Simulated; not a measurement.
# B2Co2Sm, PBE: a self-consistent calculation at fixed positions

Program: an electronic-structure code (development build), plane waves with its own PAW datasets. The cell is strained, with displaced atoms. It was generated, and needn't be a real material.

## Input

Lengths are in Å, energies in eV and positions fractional. Keys for the starting density, mixing and convergence are left out.

```yaml
crystal:
  lattice:
    - [-0.004761, 3.638514, -0.007943]
    - [3.66344, -0.004761, 0.001176]
    - [1.827741, 1.827673, -4.965104]
  atoms:
    - { symbol: B, position: [0.307606, 0.343803, 0.312969] }
    - { symbol: B, position: [0.611116, 0.639348, 0.759317] }
    - { symbol: Co, position: [0.764874, 0.27235, 0.473963] }
    - { symbol: Co, position: [0.221058, 0.715515, 0.421685] }
    - { symbol: Sm, position: [0.973586, 0.995628, 0.978834] }
kpoints:
  mp_grid: { grid: [5, 5, 4], shift: [0.5, 0.0, 0.5] }
magnetization:
  spin_polarized: false
scf:
  occupations: { method: fermi_dirac }
  lower_state_search: "off"
hamiltonian:
  pseudopotentials: { kind: paw }
  xc: pbe
basis:
  ecutwfc: 420
```

## Result

- Free energy: -18803.8307 eV per cell, -3760.7661 eV per atom (its zero depends on the PAW datasets)
- Energy extrapolated to zero smearing: -18803.4400 eV per cell
- Valence electrons: 56
- k-points at the start of the run: 50
- Spin: not polarised

Electrons near each atom are the smooth valence density's integral over a sphere (radii in Å: B 1.15, Co 1.39, Sm 1.40). The spheres may overlap, only waves up to 11 Å⁻¹ are summed, and the values aren't ionic charges.

| Atom | Electrons |
|---|---|
| B 1 | 3.54 |
| B 2 | 2.49 |
| Co 3 | 17.27 |
| Co 4 | 17.46 |
| Sm 5 | 13.76 |

Long-wave Fourier components of the smooth valence density, as its integral over the cell times exp(-iG·r), in electrons:

| h k l | d, Å | Re | Im |
|---|---|---|---|
| 0 0 1 | 4.962 | -16.7 | -7.81 |
| 0 1 0 | 3.437 | 3.00 | -0.02 |
| 0 1 1 | 3.436 | 15.9 | 5.28 |
| 1 0 1 | 3.421 | -0.53 | -0.07 |
| 1 0 0 | 3.411 | 11.4 | 1.25 |
| 1 -1 0 | 2.585 | -13.8 | 1.40 |
| 1 1 1 | 2.578 | -9.78 | -5.70 |
| 0 0 2 | 2.481 | 21.9 | 15.7 |
| 0 1 -1 | 2.456 | 8.74 | -0.40 |
| 0 1 2 | 2.454 | -0.40 | -5.63 |
| 1 0 2 | 2.453 | 15.4 | 9.08 |
| 1 0 -1 | 2.442 | 8.81 | 0.84 |
| 1 -1 1 | 2.296 | 25.9 | 8.50 |
| 1 1 2 | 2.290 | 18.1 | 14.1 |

This state isn't known to be the ground state.
